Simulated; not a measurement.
# Mn2Ge2O6, PBE: a self-consistent calculation at fixed positions

Program: an electronic-structure code (development build), plane waves with its own PAW datasets. The cell is a known structure type with other elements put in, then strained and with its atoms displaced. It was generated, and needn't be a real material.

## Input

Lengths are in Å, energies in eV and positions fractional. Keys for the starting density, mixing and convergence are left out.

```yaml
crystal:
  lattice:
    - [0.09478, -2.92232, 4.249281]
    - [2.35394, -1.732002, -4.252599]
    - [3.096256, 1.642633, 4.31443]
  atoms:
    - { symbol: Mn, position: [0.664915, 0.3115, 0.071872] }
    - { symbol: Mn, position: [0.369233, 0.642236, 0.949377] }
    - { symbol: Ge, position: [0.857397, 0.182259, 0.487432] }
    - { symbol: Ge, position: [0.193, 0.909395, 0.548236] }
    - { symbol: O, position: [0.040658, 0.578009, 0.753893] }
    - { symbol: O, position: [0.490487, 0.246301, 0.713332] }
    - { symbol: O, position: [0.763821, 0.955033, 0.736496] }
    - { symbol: O, position: [0.949028, 0.448605, 0.221843] }
    - { symbol: O, position: [0.59888, 0.802936, 0.233371] }
    - { symbol: O, position: [0.211223, 0.026429, 0.246635] }
kpoints:
  mp_grid: { grid: [4, 4, 4], shift: [0.0, 0.5, 0.0] }
magnetization:
  spin_polarized: false
scf:
  occupations: { method: fermi_dirac, width: 0.1024 }
  lower_state_search: "off"
hamiltonian:
  pseudopotentials: { kind: paw }
  xc: pbe
basis:
  ecutwfc: 420
```

## Result

- Free energy: -19786.6038 eV per cell, -1978.6604 eV per atom (its zero depends on the PAW datasets)
- Energy extrapolated to zero smearing: -19786.4001 eV per cell
- Valence electrons: 94
- k-points at the start of the run: 32
- Spin: not polarised

Electrons near each atom are the smooth valence density's integral over a sphere (radii in Å: Mn 1.40, Ge 1.40, O 0.95). The spheres may overlap, only waves up to 11 Å⁻¹ are summed, and the values aren't ionic charges.

| Atom | Electrons |
|---|---|
| Mn 1 | 15.14 |
| Mn 2 | 14.68 |
| Ge 3 | 13.96 |
| Ge 4 | 13.46 |
| O 5 | 5.61 |
| O 6 | 5.82 |
| O 7 | 5.71 |
| O 8 | 5.70 |
| O 9 | 5.63 |
| O 10 | 5.70 |

Long-wave Fourier components of the smooth valence density, as its integral over the cell times exp(-iG·r), in electrons:

| h k l | d, Å | Re | Im |
|---|---|---|---|
| 0 0 1 | 4.598 | 0.87 | 0.88 |
| 1 0 0 | 4.278 | -1.36 | 3.01 |
| 0 1 0 | 4.273 | 4.15 | -4.70 |
| 1 -1 1 | 4.268 | -4.35 | 5.35 |
| 0 1 -1 | 3.820 | -18.3 | 3.87 |
| 1 0 1 | 3.810 | -14.5 | 1.58 |
| 1 -1 0 | 3.671 | -20.0 | 0.09 |
| 1 -1 2 | 2.771 | -25.6 | 9.37 |
| 1 0 -1 | 2.722 | -23.7 | 2.54 |
| 0 1 1 | 2.716 | -26.4 | 4.13 |
| 1 1 0 | 2.630 | 24.2 | -4.76 |
| 1 -2 1 | 2.578 | 22.4 | -4.05 |
| 2 -1 1 | 2.577 | 21.6 | -9.65 |
| 0 1 -2 | 2.377 | 8.76 | -0.30 |

This state isn't known to be the ground state.
